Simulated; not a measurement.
# Rb4Cl4I, r2SCAN: a self-consistent calculation at fixed positions

Program: an electronic-structure code (development build), plane waves with its own PAW datasets. The cell is a crystal's, with a point defect. It was generated, and needn't be a real material.

## Input

Lengths are in Å, energies in eV and positions fractional. Keys for the starting density, mixing and convergence are left out.

```yaml
crystal:
  lattice:
    - [-3.996882, 7.499627, 3.671979]
    - [4.014241, -3.821246, 7.504182]
    - [3.684915, 3.573448, 0.040764]
  atoms:
    - { symbol: Rb, position: [0.003935, 0.982304, 0.983814] }
    - { symbol: Rb, position: [0.9777, 0.48332, 0.49612] }
    - { symbol: Rb, position: [0.512145, 0.748312, 0.742017] }
    - { symbol: Rb, position: [0.52619, 0.279057, 0.247111] }
    - { symbol: Cl, position: [0.266472, 0.370677, 0.846724] }
    - { symbol: Cl, position: [0.247688, 0.866802, 0.338805] }
    - { symbol: Cl, position: [0.755823, 0.140888, 0.618123] }
    - { symbol: Cl, position: [0.736558, 0.601156, 0.135025] }
    - { symbol: I, position: [0.994166, 0.676281, 0.966248] }
kpoints:
  mp_grid: { grid: [2, 2, 4], shift: [0.0, 0.5, 0.0] }
magnetization:
  spin_polarized: false
scf:
  occupations: { method: gaussian, width: 0.0178 }
  lower_state_search: "off"
hamiltonian:
  pseudopotentials: { kind: paw }
  xc: r2scan
total_charge: 2
basis:
  ecutwfc: 500
```

## Result

- Free energy: -24988.3578 eV per cell, -2776.4842 eV per atom (its zero depends on the PAW datasets)
- Energy extrapolated to zero smearing: -24988.3527 eV per cell
- Valence electrons: 79
- k-points at the start of the run: 8
- Spin: not polarised

Electrons near each atom are the smooth valence density's integral over a sphere (radii in Å: Rb 1.40, Cl 1.28, I 1.40). The spheres may overlap, only waves up to 11 Å⁻¹ are summed, and the values aren't ionic charges.

| Atom | Electrons |
|---|---|
| Rb 1 | 7.48 |
| Rb 2 | 7.47 |
| Rb 3 | 7.41 |
| Rb 4 | 7.41 |
| Cl 5 | 6.02 |
| Cl 6 | 6.04 |
| Cl 7 | 6.05 |
| Cl 8 | 6.22 |
| I 9 | 15.12 |

Long-wave Fourier components of the smooth valence density, as its integral over the cell times exp(-iG·r), in electrons:

| h k l | d, Å | Re | Im |
|---|---|---|---|
| 0 1 0 | 9.110 | -9.64 | 13.0 |
| 1 0 0 | 8.740 | 14.9 | 3.13 |
| 1 -1 0 | 7.111 | -5.94 | -15.9 |
| 1 1 0 | 5.725 | -2.45 | 10.5 |
| 0 0 1 | 4.942 | 12.7 | 2.92 |
| 1 0 1 | 4.903 | 13.1 | 1.84 |
| 0 2 0 | 4.555 | -8.08 | -5.32 |
| 0 1 1 | 4.509 | -5.80 | 13.0 |
| 1 -2 0 | 4.447 | -4.96 | 10.3 |
| 1 -1 1 | 4.382 | -4.02 | -12.2 |
| 2 0 0 | 4.370 | 15.7 | -0.05 |
| 2 -1 0 | 4.316 | -5.87 | -14.7 |
| 1 1 1 | 4.256 | -5.40 | 7.88 |
| 0 1 -1 | 4.196 | 0.16 | 12.6 |

This state isn't known to be the ground state.
